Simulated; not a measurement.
# AsSc, r2SCAN0: a self-consistent calculation at fixed positions

Program: an electronic-structure code (development build), plane waves with its own PAW datasets. The cell matches entry 1527138 of the Crystallography Open Database, at 1.024 times its volume per atom.

## Input

Lengths are in Å, energies in eV and positions fractional. Keys for the starting density, mixing and convergence are left out.

```yaml
crystal:
  lattice:
    - [0.0, 2.753246, 2.753246]
    - [2.753246, 0.0, 2.753246]
    - [2.753246, 2.753246, 0.0]
  atoms:
    - { symbol: As, position: [0.5, 0.5, 0.5] }
    - { symbol: Sc, position: [0.0, 0.0, 0.0] }
kpoints:
  mp_grid: { grid: [3, 3, 3], shift: [0, 0, 0] }
magnetization:
  spin_polarized: false
scf:
  occupations: { method: fermi_dirac, width: 0.0628 }
hamiltonian:
  pseudopotentials: { kind: paw }
  xc: r2scan0
basis:
  ecutwfc: 500
```

## Result

The hybrid ran on the mesh above. Its free energy and density were then corrected to a 6×6×6 mesh, by adding the change that an r2SCAN run showed between the two meshes.

- Free energy: -7006.8634 eV per cell, -3503.4317 eV per atom (its zero depends on the PAW datasets)
- Valence electrons: 26
- k-points at the start of the run: 4
- Spin: not polarised

Electrons near each atom are the smooth valence density's integral over a sphere (radii in Å: As 1.40, Sc 1.40). The spheres may overlap, only waves up to 11 Å⁻¹ are summed, and the values aren't ionic charges.

| Atom | Electrons |
|---|---|
| As 1 | 14.35 |
| Sc 2 | 9.41 |

Long-wave Fourier components of the smooth valence density, as its integral over the cell times exp(-iG·r), in electrons:

| h k l | d, Å | Re | Im |
|---|---|---|---|
| 0 0 1 | 3.179 | -4.02 | 0.00 |
| 0 1 0 | 3.179 | -4.02 | 0.00 |
| 1 0 0 | 3.179 | -4.02 | 0.00 |
| 1 1 1 | 3.179 | -4.02 | 0.00 |
| 0 1 1 | 2.753 | 15.3 | 0.00 |
| 1 0 1 | 2.753 | 15.3 | 0.00 |
| 1 1 0 | 2.753 | 15.3 | 0.00 |
| 0 1 -1 | 1.947 | 10.8 | 0.00 |
| 1 0 -1 | 1.947 | 10.8 | 0.00 |
| 1 1 2 | 1.947 | 10.8 | 0.00 |
| 1 -1 0 | 1.947 | 10.8 | 0.00 |
| 1 2 1 | 1.947 | 10.8 | 0.00 |
| 2 1 1 | 1.947 | 10.8 | 0.00 |
| 0 1 2 | 1.660 | -2.73 | 0.00 |

A later search on this cell and these settings reached a state 15 meV per atom lower, so the state above isn't the ground state.
